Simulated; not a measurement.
# O3SI2Bi2Rb2, a composed functional: a self-consistent calculation at fixed positions

Program: an electronic-structure code (development build), plane waves with its own PAW datasets. The cell is a crystal's, with a point defect. It was generated, and needn't be a real material.

## Input

Lengths are in Å, energies in eV and positions fractional. Keys for the starting density, mixing and convergence are left out.

```yaml
crystal:
  lattice:
    - [6.287416, -0.039046, -0.042834]
    - [3.188964, -7.252505, -0.053497]
    - [0.04122, -0.026635, -5.985037]
  atoms:
    - { symbol: O, position: [0.283432, 0.008116, 0.021408] }
    - { symbol: S, position: [0.766799, 0.994486, 0.479844] }
    - { symbol: O, position: [0.723743, 0.012419, 0.020172] }
    - { symbol: O, position: [0.237582, 0.041955, 0.47051] }
    - { symbol: I, position: [0.82638, 0.473139, 0.764536] }
    - { symbol: I, position: [0.239382, 0.482347, 0.239584] }
    - { symbol: Bi, position: [0.103324, 0.845069, 0.760076] }
    - { symbol: Bi, position: [0.831691, 0.190033, 0.224222] }
    - { symbol: Rb, position: [0.393197, 0.181444, 0.741758] }
    - { symbol: Rb, position: [0.590206, 0.815161, 0.236272] }
kpoints:
  mp_grid: { grid: [3, 3, 3], shift: [0.0, 0.0, 0.0] }
magnetization:
  spin_polarized: false
scf:
  occupations: { method: gaussian, width: 0.0797 }
  lower_state_search: "off"
hamiltonian:
  pseudopotentials: { kind: paw }
  xc:
    exchange: { pbe: { weight: 1.0, kappa: 1.05, mu: 0.2701 } }
    correlation: lda
basis:
  ecutwfc: 420
```

## Result

- Free energy: -49784.6333 eV per cell, -4978.4633 eV per atom (its zero depends on the PAW datasets)
- Energy extrapolated to zero smearing: -49784.6080 eV per cell
- Valence electrons: 106
- k-points at the start of the run: 14
- Spin: not polarised

Electrons near each atom are the smooth valence density's integral over a sphere (radii in Å: O 0.95, S 1.32, I 1.40, Bi 1.40, Rb 1.40). The spheres may overlap, only waves up to 11 Å⁻¹ are summed, and the values aren't ionic charges.

| Atom | Electrons |
|---|---|
| O 1 | 5.46 |
| S 2 | 5.58 |
| O 3 | 5.57 |
| O 4 | 5.43 |
| I 5 | 15.13 |
| I 6 | 15.11 |
| Bi 7 | 12.50 |
| Bi 8 | 12.75 |
| Rb 9 | 7.64 |
| Rb 10 | 7.68 |

Long-wave Fourier components of the smooth valence density, as its integral over the cell times exp(-iG·r), in electrons:

| h k l | d, Å | Re | Im |
|---|---|---|---|
| 0 1 0 | 7.232 | 10.3 | -7.69 |
| 0 0 1 | 5.984 | 6.10 | -3.09 |
| 1 1 0 | 5.792 | 1.49 | 1.30 |
| 1 0 0 | 5.740 | 10.6 | 0.24 |
| 0 1 1 | 4.631 | -6.71 | -0.55 |
| 0 1 -1 | 4.591 | 7.34 | 0.50 |
| 1 1 1 | 4.196 | 14.1 | -1.46 |
| 1 0 1 | 4.161 | -3.89 | 11.6 |
| 1 1 -1 | 4.129 | -13.1 | 2.56 |
| 1 0 -1 | 4.124 | 1.73 | -5.61 |
| 1 2 0 | 3.849 | 7.62 | -0.22 |
| 1 -1 0 | 3.803 | -10.9 | -0.78 |
| 0 2 0 | 3.616 | 23.0 | 5.03 |
| 1 2 1 | 3.260 | -45.8 | -1.00 |

This state isn't known to be the ground state.
